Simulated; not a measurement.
# Tl3Se9, a composed functional: a self-consistent calculation at fixed positions

Program: an electronic-structure code (development build), plane waves with its own PAW datasets. The cell is a known structure type with other elements put in, at an estimated volume. It was generated, and needn't be a real material.

## Input

Lengths are in Å, energies in eV and positions fractional. Keys for the starting density, mixing and convergence are left out.

```yaml
crystal:
  lattice:
    - [6.836319, 0.0, 0.0]
    - [0.0, 6.836319, 0.0]
    - [0.0, 0.0, 6.836319]
  atoms:
    - { symbol: Tl, position: [0.5, 0.5, 0.0] }
    - { symbol: Tl, position: [0.0, 0.5, 0.5] }
    - { symbol: Tl, position: [0.5, 0.0, 0.5] }
    - { symbol: Se, position: [0.5, 0.5, 0.5] }
    - { symbol: Se, position: [0.25, 0.25, 0.25] }
    - { symbol: Se, position: [0.75, 0.25, 0.25] }
    - { symbol: Se, position: [0.75, 0.75, 0.25] }
    - { symbol: Se, position: [0.25, 0.75, 0.25] }
    - { symbol: Se, position: [0.25, 0.75, 0.75] }
    - { symbol: Se, position: [0.75, 0.75, 0.75] }
    - { symbol: Se, position: [0.75, 0.25, 0.75] }
    - { symbol: Se, position: [0.25, 0.25, 0.75] }
kpoints:
  mp_grid: { grid: [3, 3, 3], shift: [0.0, 0.0, 0.0] }
magnetization:
  spin_polarized: false
scf:
  occupations: { method: fermi_dirac }
  lower_state_search: "off"
hamiltonian:
  pseudopotentials: { kind: paw }
  xc: { exchange: { rpw86: 0.11, slater: 0.89 }, correlation: pbe }
total_charge: -2
basis:
  ecutwfc: 420
```

## Result

- Free energy: -81550.7122 eV per cell, -6795.8927 eV per atom (its zero depends on the PAW datasets)
- Energy extrapolated to zero smearing: -81550.5046 eV per cell
- Valence electrons: 185
- k-points at the start of the run: 4
- Spin: not polarised

Electrons near each atom are the smooth valence density's integral over a sphere (radii in Å: Tl 1.40, Se 1.40). The spheres may overlap, only waves up to 11 Å⁻¹ are summed, and the values aren't ionic charges.

| Atom | Electrons |
|---|---|
| Tl 1 | 11.26 |
| Tl 2 | 11.26 |
| Tl 3 | 11.26 |
| Se 4 | 14.69 |
| Se 5 | 14.77 |
| Se 6 | 14.77 |
| Se 7 | 14.77 |
| Se 8 | 14.77 |
| Se 9 | 14.77 |
| Se 10 | 14.77 |
| Se 11 | 14.77 |
| Se 12 | 14.77 |

Long-wave Fourier components of the smooth valence density, as its integral over the cell times exp(-iG·r), in electrons:

| h k l | d, Å | Re | Im |
|---|---|---|---|
| 0 0 1 | 6.836 | -25.8 | 0.00 |
| 0 1 0 | 6.836 | -25.8 | 0.00 |
| 1 0 0 | 6.836 | -25.8 | 0.00 |
| 0 1 1 | 4.834 | 3.58 | 0.00 |
| 0 1 -1 | 4.834 | 3.58 | 0.00 |
| 1 0 1 | 4.834 | 3.58 | 0.00 |
| 1 0 -1 | 4.834 | 3.58 | 0.00 |
| 1 1 0 | 4.834 | 3.58 | 0.00 |
| 1 -1 0 | 4.834 | 3.58 | 0.00 |
| 1 1 1 | 3.947 | 13.7 | 0.00 |
| 1 1 -1 | 3.947 | 13.7 | 0.00 |
| 1 -1 1 | 3.947 | 13.7 | 0.00 |
| 1 -1 -1 | 3.947 | 13.7 | 0.00 |
| 0 0 2 | 3.418 | -58.5 | 0.00 |

This state isn't known to be the ground state.
